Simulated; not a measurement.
# Ga3LaPd, PBE: a self-consistent calculation at fixed positions

Program: an electronic-structure code (development build), plane waves with its own PAW datasets. The cell is a crystal's, with a point defect. It was generated, and needn't be a real material.

## Input

Lengths are in Å, energies in eV and positions fractional. Keys for the starting density, mixing and convergence are left out.

```yaml
crystal:
  lattice:
    - [5.439233, 0.00869, 0.014673]
    - [-2.712091, 4.835376, 0.033092]
    - [0.011525, 0.036667, 4.27221]
  atoms:
    - { symbol: Ga, position: [0.46466, 0.972324, 0.551783] }
    - { symbol: Ga, position: [0.50604, 0.497608, 0.498798] }
    - { symbol: Ga, position: [0.980298, 0.49935, 0.518193] }
    - { symbol: La, position: [0.979089, 0.986248, 0.000525] }
    - { symbol: Pd, position: [0.678589, 0.351219, 0.995748] }
kpoints:
  mp_grid: { grid: [4, 4, 4], shift: [0.5, 0.5, 0.5] }
magnetization:
  spin_polarized: false
scf:
  occupations: { method: fermi_dirac, width: 0.1406 }
  lower_state_search: "off"
hamiltonian:
  pseudopotentials: { kind: paw }
  xc: pbe
basis:
  ecutwfc: 420
```

## Result

- Free energy: -24575.0727 eV per cell, -4915.0145 eV per atom (its zero depends on the PAW datasets)
- Energy extrapolated to zero smearing: -24575.0116 eV per cell
- Valence electrons: 68
- k-points at the start of the run: 32
- Spin: not polarised

Electrons near each atom are the smooth valence density's integral over a sphere (radii in Å: Ga 1.40, La 1.40, Pd 1.40). The spheres may overlap, only waves up to 11 Å⁻¹ are summed, and the values aren't ionic charges.

| Atom | Electrons |
|---|---|
| Ga 1 | 11.96 |
| Ga 2 | 12.05 |
| Ga 3 | 12.10 |
| La 4 | 8.12 |
| Pd 5 | 17.47 |

Long-wave Fourier components of the smooth valence density, as its integral over the cell times exp(-iG·r), in electrons:

| h k l | d, Å | Re | Im |
|---|---|---|---|
| 0 1 0 | 4.839 | -13.2 | -9.80 |
| 1 0 0 | 4.748 | -10.4 | 13.8 |
| 1 -1 0 | 4.735 | -11.0 | -15.3 |
| 0 0 1 | 4.272 | -10.5 | 4.91 |
| 0 1 1 | 3.230 | 6.84 | -9.11 |
| 1 0 1 | 3.196 | 8.04 | 10.1 |
| 1 -1 -1 | 3.178 | 6.79 | -4.23 |
| 0 1 -1 | 3.176 | 7.20 | -12.5 |
| 1 -1 1 | 3.166 | 7.90 | -12.8 |
| 1 0 -1 | 3.155 | 7.49 | 13.8 |
| 1 1 0 | 2.779 | 6.11 | -5.95 |
| 1 -2 0 | 2.771 | 5.50 | 4.16 |
| 2 -1 0 | 2.720 | 5.31 | 1.17 |
| 0 2 0 | 2.420 | 23.1 | 12.4 |

This state isn't known to be the ground state.
